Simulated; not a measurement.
# Cl12Mo4, r2SCAN: a self-consistent calculation at fixed positions

Program: an electronic-structure code (development build), plane waves with its own PAW datasets. The cell is a slab in vacuum. It was generated, and needn't be a real material.

## Input

Lengths are in Å, energies in eV and positions fractional. Keys for the starting density, mixing and convergence are left out.

```yaml
crystal:
  lattice:
    - [11.9595, 0.0, 0.0]
    - [0.203257, -6.27226, 0.0]
    - [0.0, 0.0, 20.46209285]
  atoms:
    - { symbol: Cl, position: [0.599554, 0.747227, 0.41955462] }
    - { symbol: Cl, position: [0.880365, 0.077644, 0.41606808] }
    - { symbol: Cl, position: [0.374365, 0.576698, 0.50737844] }
    - { symbol: Cl, position: [0.094307, 0.215539, 0.48991268] }
    - { symbol: Mo, position: [0.731536, 0.363252, 0.58459772] }
    - { symbol: Mo, position: [0.238548, 0.396538, 0.56850593] }
    - { symbol: Cl, position: [0.62913, 0.239448, 0.50868225] }
    - { symbol: Cl, position: [0.865736, 0.533515, 0.50003806] }
    - { symbol: Cl, position: [0.369685, 0.066999, 0.41646915] }
    - { symbol: Cl, position: [0.15364, 0.745387, 0.41540228] }
    - { symbol: Mo, position: [0.725348, 0.9056, 0.49102125] }
    - { symbol: Mo, position: [0.244647, 0.387709, 0.43150731] }
    - { symbol: Cl, position: [0.619557, 0.730863, 0.56637748] }
    - { symbol: Cl, position: [0.835496, 0.038154, 0.57876566] }
    - { symbol: Cl, position: [0.346222, 0.005044, 0.57030942] }
    - { symbol: Cl, position: [0.102021, 0.74963, 0.58089146] }
kpoints:
  mp_grid: { grid: [2, 3, 1], shift: [0.5, 0.5, 0.0] }
magnetization:
  spin_polarized: false
scf:
  occupations: { method: fermi_dirac }
  lower_state_search: "off"
hamiltonian:
  pseudopotentials: { kind: paw }
  xc: r2scan
efield:
  axis: 3
  dipole_correction: true
basis:
  ecutwfc: 500
```

## Result

- Free energy: -32876.1730 eV per cell, -2054.7608 eV per atom (its zero depends on the PAW datasets)
- Energy extrapolated to zero smearing: -32875.7970 eV per cell
- Valence electrons: 140
- k-points at the start of the run: 3
- Spin: not polarised

Electrons near each atom are the smooth valence density's integral over a sphere (radii in Å: Cl 1.28, Mo 1.40). The spheres may overlap, only waves up to 11 Å⁻¹ are summed, and the values aren't ionic charges.

| Atom | Electrons |
|---|---|
| Cl 1 | 6.20 |
| Cl 2 | 6.11 |
| Cl 3 | 6.21 |
| Cl 4 | 6.13 |
| Mo 5 | 12.59 |
| Mo 6 | 12.16 |
| Cl 7 | 6.42 |
| Cl 8 | 6.12 |
| Cl 9 | 6.13 |
| Cl 10 | 6.12 |
| Mo 11 | 12.45 |
| Mo 12 | 12.22 |
| Cl 13 | 6.30 |
| Cl 14 | 6.33 |
| Cl 15 | 6.11 |
| Cl 16 | 6.10 |

Long-wave Fourier components of the smooth valence density, as the integral over the cell of the density times exp(-iG·r), in electrons:

| h k l | d, Å | Re | Im |
|---|---|---|---|
| 0 0 1 | 20.462 | -127 | 4.93 |
| 1 0 0 | 11.953 | -2.58 | 0.06 |
| 1 0 1 | 10.321 | -4.52 | -0.99 |
| 1 0 -1 | 10.321 | 9.86 | -0.73 |
| 0 0 2 | 10.231 | 91.9 | -8.67 |
| 1 0 2 | 7.773 | 9.02 | 3.62 |
| 1 0 -2 | 7.773 | -14.7 | 2.57 |
| 0 0 3 | 6.821 | -47.1 | 10.4 |
| 0 1 0 | 6.272 | -3.64 | -7.34 |
| 0 1 1 | 5.997 | 6.74 | 1.80 |
| 0 1 -1 | 5.997 | 0.70 | 11.8 |
| 2 0 0 | 5.977 | -47.1 | -8.26 |
| 1 0 3 | 5.924 | -9.71 | -7.57 |
| 1 0 -3 | 5.924 | 15.3 | -4.98 |

This state isn't known to be the ground state.
